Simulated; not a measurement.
# Ba2ZnN2, PBE: a self-consistent calculation at fixed positions

Program: an electronic-structure code (development build), plane waves with its own PAW datasets. The cell is strained, with displaced atoms. It was generated, and needn't be a real material.

## Input

Lengths are in Å, energies in eV and positions fractional. Keys for the starting density, mixing and convergence are left out.

```yaml
crystal:
  lattice:
    - [0.010384, 4.197015, -0.004683]
    - [4.193019, 0.010384, 0.002351]
    - [2.098005, 2.111062, -6.630365]
  atoms:
    - { symbol: Ba, position: [0.312592, 0.372124, 0.306974] }
    - { symbol: Ba, position: [0.655694, 0.659279, 0.692482] }
    - { symbol: Zn, position: [0.001822, 0.008307, 0.01682] }
    - { symbol: "N", position: [0.122365, 0.136495, 0.746764] }
    - { symbol: "N", position: [0.877789, 0.859402, 0.30216] }
kpoints:
  mp_grid: { grid: [5, 5, 3], shift: [0.0, 0.5, 0.0] }
magnetization:
  spin_polarized: false
scf:
  occupations: { method: fermi_dirac, width: 0.0322 }
  lower_state_search: "off"
hamiltonian:
  pseudopotentials: { kind: paw }
  xc: pbe
basis:
  ecutwfc: 420
```

## Result

- Free energy: -15988.2549 eV per cell, -3197.6510 eV per atom (its zero depends on the PAW datasets)
- Energy extrapolated to zero smearing: -15988.2549 eV per cell
- Valence electrons: 42
- k-points at the start of the run: 38
- Spin: not polarised

Electrons near each atom are the smooth valence density's integral over a sphere (radii in Å: Ba 1.40, Zn 1.40, N 1.02). The spheres may overlap, only waves up to 11 Å⁻¹ are summed, and the values aren't ionic charges.

| Atom | Electrons |
|---|---|
| Ba 1 | 7.39 |
| Ba 2 | 7.41 |
| Zn 3 | 11.99 |
| N 4 | 4.71 |
| N 5 | 4.71 |

Long-wave Fourier components of the smooth valence density, as its integral over the cell times exp(-iG·r), in electrons:

| h k l | d, Å | Re | Im |
|---|---|---|---|
| 0 0 1 | 6.629 | 3.76 | -0.90 |
| 1 0 1 | 4.004 | 7.42 | -2.58 |
| 0 1 0 | 3.999 | 8.65 | 0.24 |
| 1 0 0 | 3.999 | 10.8 | -0.58 |
| 0 1 1 | 3.997 | 9.53 | -1.79 |
| 0 0 2 | 3.315 | -4.64 | 0.41 |
| 1 0 2 | 3.047 | 8.67 | 0.78 |
| 0 1 -1 | 3.043 | 9.09 | -1.24 |
| 0 1 2 | 3.040 | 9.19 | -1.07 |
| 1 0 -1 | 3.040 | 9.72 | 0.59 |
| 1 1 1 | 2.974 | 21.8 | -2.37 |
| 1 -1 0 | 2.959 | 21.6 | 1.52 |
| 1 1 2 | 2.714 | 4.12 | -1.64 |
| 1 1 0 | 2.712 | 5.15 | -0.49 |

This state isn't known to be the ground state.
